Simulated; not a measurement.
# O2Cl2Ti2, r2SCAN: a self-consistent calculation at fixed positions

Program: an electronic-structure code (development build), plane waves with its own PAW datasets. The cell is strained, with displaced atoms. It was generated, and needn't be a real material.

## Input

Lengths are in Å, energies in eV and positions fractional. Keys for the starting density, mixing and convergence are left out.

```yaml
crystal:
  lattice:
    - [3.688905, -0.074068, 0.113566]
    - [-0.065754, 3.459052, -0.034769]
    - [0.241321, -0.083224, 7.910069]
  atoms:
    - { symbol: O, position: [0.720167, 0.751826, 0.950933] }
    - { symbol: O, position: [0.269387, 0.25626, 0.075375] }
    - { symbol: Cl, position: [0.26748, 0.248639, 0.666137] }
    - { symbol: Cl, position: [0.731042, 0.756335, 0.324315] }
    - { symbol: Ti, position: [0.205492, 0.772405, 0.860893] }
    - { symbol: Ti, position: [0.712934, 0.296172, 0.140644] }
kpoints:
  mp_grid: { grid: [5, 5, 3], shift: [0.0, 0.5, 0.0] }
magnetization:
  spin_polarized: false
scf:
  occupations: { method: fermi_dirac }
  lower_state_search: "off"
hamiltonian:
  pseudopotentials: { kind: paw }
  xc: r2scan
total_charge: -1
basis:
  ecutwfc: 500
```

## Result

- Free energy: -8312.5676 eV per cell, -1385.4279 eV per atom (its zero depends on the PAW datasets)
- Energy extrapolated to zero smearing: -8312.4786 eV per cell
- Valence electrons: 51
- k-points at the start of the run: 38
- Spin: not polarised

Electrons near each atom are the smooth valence density's integral over a sphere (radii in Å: O 0.95, Cl 1.28, Ti 1.40). The spheres may overlap, only waves up to 11 Å⁻¹ are summed, and the values aren't ionic charges.

| Atom | Electrons |
|---|---|
| O 1 | 5.81 |
| O 2 | 5.84 |
| Cl 3 | 6.43 |
| Cl 4 | 6.50 |
| Ti 5 | 11.46 |
| Ti 6 | 11.98 |

Long-wave Fourier components of the smooth valence density, as its integral over the cell times exp(-iG·r), in electrons:

| h k l | d, Å | Re | Im |
|---|---|---|---|
| 0 0 1 | 7.898 | 18.6 | -1.13 |
| 0 0 2 | 3.949 | -1.22 | -1.49 |
| 1 0 0 | 3.682 | -2.20 | 0.04 |
| 0 1 0 | 3.457 | -1.13 | 0.28 |
| 1 0 1 | 3.417 | 14.9 | 3.70 |
| 1 0 -1 | 3.262 | -15.6 | -2.66 |
| 0 1 -1 | 3.189 | 7.41 | -1.81 |
| 0 1 1 | 3.145 | -9.17 | 3.19 |
| 1 0 2 | 2.778 | 1.36 | 3.93 |
| 0 0 3 | 2.633 | -2.68 | -0.09 |
| 0 1 -2 | 2.626 | 23.0 | -2.20 |
| 1 0 -2 | 2.615 | -2.66 | -2.71 |
| 0 1 2 | 2.577 | -22.4 | 3.64 |
| 1 -1 0 | 2.569 | 1.96 | -5.37 |

This state isn't known to be the ground state.
